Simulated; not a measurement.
# Ni8B2La2, r2SCAN: a self-consistent calculation at fixed positions

Program: an electronic-structure code (development build), plane waves with its own PAW datasets. The cell is a known structure type with other elements put in, at an estimated volume. It was generated, and needn't be a real material.

## Input

Lengths are in Å, energies in eV and positions fractional. Keys for the starting density, mixing and convergence are left out.

```yaml
crystal:
  lattice:
    - [2.327563, 4.031455, 0.0]
    - [-2.327563, 4.031455, 0.0]
    - [0.0, 0.0, 7.184981]
  atoms:
    - { symbol: Ni, position: [0.3333, 0.3334, 0.0] }
    - { symbol: Ni, position: [0.6666, 0.6667, 0.0] }
    - { symbol: B, position: [0.3333, 0.3334, 0.5] }
    - { symbol: B, position: [0.6666, 0.6667, 0.5] }
    - { symbol: La, position: [0.0, 0.0, 0.0] }
    - { symbol: Ni, position: [0.5, 0.5, 0.29] }
    - { symbol: Ni, position: [0.5, 0.0, 0.29] }
    - { symbol: Ni, position: [0.0, 0.5, 0.29] }
    - { symbol: Ni, position: [0.0, 0.5, 0.71] }
    - { symbol: Ni, position: [0.5, 0.0, 0.71] }
    - { symbol: Ni, position: [0.5, 0.5, 0.71] }
    - { symbol: La, position: [0.0, 0.0, 0.5] }
kpoints:
  mp_grid: { grid: [5, 5, 3], shift: [0.0, 0.0, 0.0] }
magnetization:
  spin_polarized: false
scf:
  occupations: { method: fermi_dirac }
  lower_state_search: "off"
hamiltonian:
  pseudopotentials: { kind: paw }
  xc: r2scan
basis:
  ecutwfc: 500
```

## Result

- Free energy: -59607.0355 eV per cell, -4967.2530 eV per atom (its zero depends on the PAW datasets)
- Energy extrapolated to zero smearing: -59606.9630 eV per cell
- Valence electrons: 172
- k-points at the start of the run: 18
- Spin: not polarised

Electrons near each atom are the smooth valence density's integral over a sphere (radii in Å: Ni 1.38, B 1.15, La 1.40). The spheres may overlap, only waves up to 11 Å⁻¹ are summed, and the values aren't ionic charges.

| Atom | Electrons |
|---|---|
| Ni 1 | 18.06 |
| Ni 2 | 18.06 |
| B 3 | 3.28 |
| B 4 | 3.28 |
| La 5 | 8.55 |
| Ni 6 | 18.50 |
| Ni 7 | 18.50 |
| Ni 8 | 18.50 |
| Ni 9 | 18.50 |
| Ni 10 | 18.50 |
| Ni 11 | 18.50 |
| La 12 | 8.68 |

Long-wave Fourier components of the smooth valence density, as its integral over the cell times exp(-iG·r), in electrons:

| h k l | d, Å | Re | Im |
|---|---|---|---|
| 0 0 1 | 7.185 | 3.42 | 0.00 |
| 0 1 0 | 4.032 | -35.7 | 0.01 |
| 1 0 0 | 4.032 | -35.7 | -0.01 |
| 1 1 0 | 4.032 | -35.7 | 0.00 |
| 0 0 2 | 3.592 | -33.6 | 0.00 |
| 0 1 1 | 3.516 | -5.67 | 0.00 |
| 0 1 -1 | 3.516 | -5.67 | 0.00 |
| 1 0 1 | 3.516 | -5.67 | 0.00 |
| 1 0 -1 | 3.516 | -5.67 | 0.00 |
| 1 1 1 | 3.516 | -5.66 | 0.00 |
| 1 1 -1 | 3.516 | -5.66 | 0.00 |
| 0 1 2 | 2.682 | 15.1 | 0.00 |
| 0 1 -2 | 2.682 | 15.1 | 0.00 |
| 1 0 2 | 2.682 | 15.1 | 0.00 |

This state isn't known to be the ground state.
